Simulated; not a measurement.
# NbF6Cl2, r2SCAN: a self-consistent calculation at fixed positions

Program: an electronic-structure code (development build), plane waves with its own PAW datasets. The cell is a known structure type with other elements put in, at an estimated volume. It was generated, and needn't be a real material.

## Input

Lengths are in Å, energies in eV and positions fractional. Keys for the starting density, mixing and convergence are left out.

```yaml
crystal:
  lattice:
    - [2.818787, 4.88228, 0.0]
    - [-2.818787, 4.88228, 0.0]
    - [0.0, 0.0, 4.457946]
  atoms:
    - { symbol: Nb, position: [0.0, 0.0, 0.0] }
    - { symbol: F, position: [0.156, 0.688, 0.202] }
    - { symbol: F, position: [0.156, 0.156, 0.202] }
    - { symbol: F, position: [0.688, 0.156, 0.202] }
    - { symbol: F, position: [0.844, 0.312, 0.798] }
    - { symbol: F, position: [0.312, 0.844, 0.798] }
    - { symbol: F, position: [0.844, 0.844, 0.798] }
    - { symbol: Cl, position: [0.33333, 0.33334, 0.669] }
    - { symbol: Cl, position: [0.66667, 0.66666, 0.331] }
kpoints:
  mp_grid: { grid: [4, 4, 4], shift: [0.0, 0.0, 0.0] }
magnetization:
  spin_polarized: false
scf:
  occupations: { method: fermi_dirac }
  lower_state_search: "off"
hamiltonian:
  pseudopotentials: { kind: paw }
  xc: r2scan
basis:
  ecutwfc: 500
```

## Result

- Free energy: -11585.8394 eV per cell, -1287.3155 eV per atom (its zero depends on the PAW datasets)
- Energy extrapolated to zero smearing: -11585.5992 eV per cell
- Valence electrons: 69
- k-points at the start of the run: 13
- Spin: not polarised

Electrons near each atom are the smooth valence density's integral over a sphere (radii in Å: Nb 1.40, F 0.96, Cl 1.28). The spheres may overlap, only waves up to 11 Å⁻¹ are summed, and the values aren't ionic charges.

| Atom | Electrons |
|---|---|
| Nb 1 | 14.36 |
| F 2 | 6.84 |
| F 3 | 6.84 |
| F 4 | 6.84 |
| F 5 | 6.84 |
| F 6 | 6.84 |
| F 7 | 6.84 |
| Cl 8 | 5.75 |
| Cl 9 | 5.75 |

Long-wave Fourier components of the smooth valence density, as its integral over the cell times exp(-iG·r), in electrons:

| h k l | d, Å | Re | Im |
|---|---|---|---|
| 0 1 0 | 4.882 | 13.6 | 0.00 |
| 1 0 0 | 4.882 | 13.6 | 0.00 |
| 1 1 0 | 4.882 | 13.6 | 0.00 |
| 0 0 1 | 4.458 | 15.4 | 0.00 |
| 0 1 1 | 3.292 | 9.23 | 0.00 |
| 0 1 -1 | 3.292 | 13.9 | 0.00 |
| 1 0 1 | 3.292 | 9.23 | 0.00 |
| 1 0 -1 | 3.292 | 13.9 | 0.00 |
| 1 1 1 | 3.292 | 13.9 | 0.00 |
| 1 1 -1 | 3.292 | 9.23 | 0.00 |
| 1 2 0 | 2.819 | 2.06 | 0.00 |
| 1 -1 0 | 2.819 | 2.06 | 0.00 |
| 2 1 0 | 2.819 | 2.06 | 0.00 |
| 0 2 0 | 2.441 | -11.3 | 0.00 |

This state isn't known to be the ground state.
